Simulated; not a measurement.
# Ge4N4O2, a composed functional: a self-consistent calculation at fixed positions

Program: an electronic-structure code (development build), plane waves with its own PAW datasets. The cell is strained, with displaced atoms. It was generated, and needn't be a real material.

## Input

Lengths are in Å, energies in eV and positions fractional. Keys for the starting density, mixing and convergence are left out.

```yaml
crystal:
  lattice:
    - [4.62008, 2.882434, -0.112385]
    - [4.594795, -2.841479, -0.012815]
    - [0.0686, 0.088369, -5.254494]
  atoms:
    - { symbol: Ge, position: [0.353199, 0.016669, 0.703045] }
    - { symbol: Ge, position: [0.678133, 0.000949, 0.183399] }
    - { symbol: Ge, position: [0.968511, 0.68808, 0.670375] }
    - { symbol: Ge, position: [0.01164, 0.316685, 0.132494] }
    - { symbol: "N", position: [0.329596, 0.041714, 0.328123] }
    - { symbol: "N", position: [0.675055, 0.947033, 0.856969] }
    - { symbol: "N", position: [0.897919, 0.656836, 0.311092] }
    - { symbol: "N", position: [0.046006, 0.345997, 0.862023] }
    - { symbol: O, position: [0.257496, 0.696351, 0.769686] }
    - { symbol: O, position: [0.719791, 0.236275, 0.26491] }
kpoints:
  mp_grid: { grid: [4, 4, 4], shift: [0.0, 0.5, 0.0] }
magnetization:
  spin_polarized: false
scf:
  occupations: { method: fermi_dirac }
  lower_state_search: "off"
hamiltonian:
  pseudopotentials: { kind: paw }
  xc: { exchange: b88, correlation: none }
basis:
  ecutwfc: 420
```

## Result

- Free energy: -19677.7791 eV per cell, -1967.7779 eV per atom (its zero depends on the PAW datasets)
- Energy extrapolated to zero smearing: -19677.7791 eV per cell
- Valence electrons: 88
- k-points at the start of the run: 32
- Spin: not polarised

Electrons near each atom are the smooth valence density's integral over a sphere (radii in Å: Ge 1.40, N 1.02, O 0.95). The spheres may overlap, only waves up to 11 Å⁻¹ are summed, and the values aren't ionic charges.

| Atom | Electrons |
|---|---|
| Ge 1 | 13.48 |
| Ge 2 | 15.91 |
| Ge 3 | 14.21 |
| Ge 4 | 14.99 |
| N 5 | 4.87 |
| N 6 | 5.23 |
| N 7 | 5.02 |
| N 8 | 5.56 |
| O 9 | 5.73 |
| O 10 | 6.09 |

Long-wave Fourier components of the smooth valence density, as the integral over the cell of the density times exp(-iG·r), in electrons:

| h k l | d, Å | Re | Im |
|---|---|---|---|
| 0 0 1 | 5.251 | 5.69 | 0.78 |
| 1 0 0 | 4.878 | 13.2 | 3.95 |
| 0 1 0 | 4.843 | 16.0 | -1.06 |
| 1 1 0 | 4.606 | -27.6 | 3.02 |
| 1 0 1 | 3.653 | 24.4 | 6.25 |
| 0 1 -1 | 3.587 | 20.1 | -9.58 |
| 0 1 1 | 3.534 | -20.1 | -13.7 |
| 1 1 1 | 3.509 | -1.39 | -6.06 |
| 1 0 -1 | 3.500 | -17.6 | 5.36 |
| 1 1 -1 | 3.418 | -1.16 | -0.36 |
| 1 -1 0 | 2.861 | -24.4 | 1.25 |
| 2 1 0 | 2.715 | -27.3 | -1.95 |
| 1 2 0 | 2.696 | -27.2 | 1.19 |
| 0 0 2 | 2.625 | -32.2 | -14.8 |

This state isn't known to be the ground state.
